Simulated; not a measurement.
# Sr2Re2As2, a composed functional: a self-consistent calculation at fixed positions

Program: an electronic-structure code (development build), plane waves with its own PAW datasets. The cell is a known structure type with other elements put in, at an estimated volume. It was generated, and needn't be a real material.

## Input

Lengths are in Å, energies in eV and positions fractional. Keys for the starting density, mixing and convergence are left out.

```yaml
crystal:
  lattice:
    - [4.270131, 0.0, 0.0]
    - [-2.135066, 3.698046, 0.0]
    - [0.0, 0.0, 10.002392]
  atoms:
    - { symbol: Sr, position: [0.0, 0.0, 0.0] }
    - { symbol: Sr, position: [0.0, 0.0, 0.5] }
    - { symbol: Re, position: [0.3333, 0.6667, 0.75] }
    - { symbol: Re, position: [0.6666, 0.3333, 0.25] }
    - { symbol: As, position: [0.3333, 0.6667, 0.25] }
    - { symbol: As, position: [0.6666, 0.3333, 0.75] }
kpoints:
  mp_grid: { grid: [5, 5, 2], shift: [0.0, 0.0, 0.5] }
magnetization:
  spin_polarized: false
scf:
  occupations: { method: gaussian, width: 0.0431 }
  lower_state_search: "off"
hamiltonian:
  pseudopotentials: { kind: paw }
  xc: { exchange: rpbe, correlation: pbe }
basis:
  ecutwfc: 420
```

## Result

- Free energy: -38587.7295 eV per cell, -6431.2883 eV per atom (its zero depends on the PAW datasets)
- Energy extrapolated to zero smearing: -38587.7295 eV per cell
- Valence electrons: 80
- k-points at the start of the run: 9
- Spin: not polarised

Electrons near each atom are the smooth valence density's integral over a sphere (radii in Å: Sr 1.40, Re 1.40, As 1.40). The spheres may overlap, only waves up to 11 Å⁻¹ are summed, and the values aren't ionic charges.

| Atom | Electrons |
|---|---|
| Sr 1 | 8.01 |
| Sr 2 | 8.01 |
| Re 3 | 13.64 |
| Re 4 | 13.64 |
| As 5 | 14.38 |
| As 6 | 14.38 |

Long-wave Fourier components of the smooth valence density, as its integral over the cell times exp(-iG·r), in electrons:

| h k l | d, Å | Re | Im |
|---|---|---|---|
| 0 0 2 | 5.001 | -35.1 | 0.00 |
| 0 1 0 | 3.698 | -9.95 | 0.00 |
| 1 0 0 | 3.698 | -9.96 | -0.01 |
| 1 -1 0 | 3.698 | -9.96 | -0.01 |
| 0 1 1 | 3.469 | 2.46 | 0.00 |
| 0 1 -1 | 3.469 | -2.46 | 0.00 |
| 1 0 1 | 3.469 | -2.46 | 0.00 |
| 1 0 -1 | 3.469 | 2.46 | 0.00 |
| 1 -1 1 | 3.469 | 2.46 | 0.00 |
| 1 -1 -1 | 3.469 | -2.46 | 0.00 |
| 0 1 2 | 2.974 | 27.3 | 0.00 |
| 0 1 -2 | 2.974 | 27.3 | 0.00 |
| 1 0 2 | 2.973 | 27.3 | 0.01 |
| 1 0 -2 | 2.973 | 27.3 | 0.01 |

This state isn't known to be the ground state.
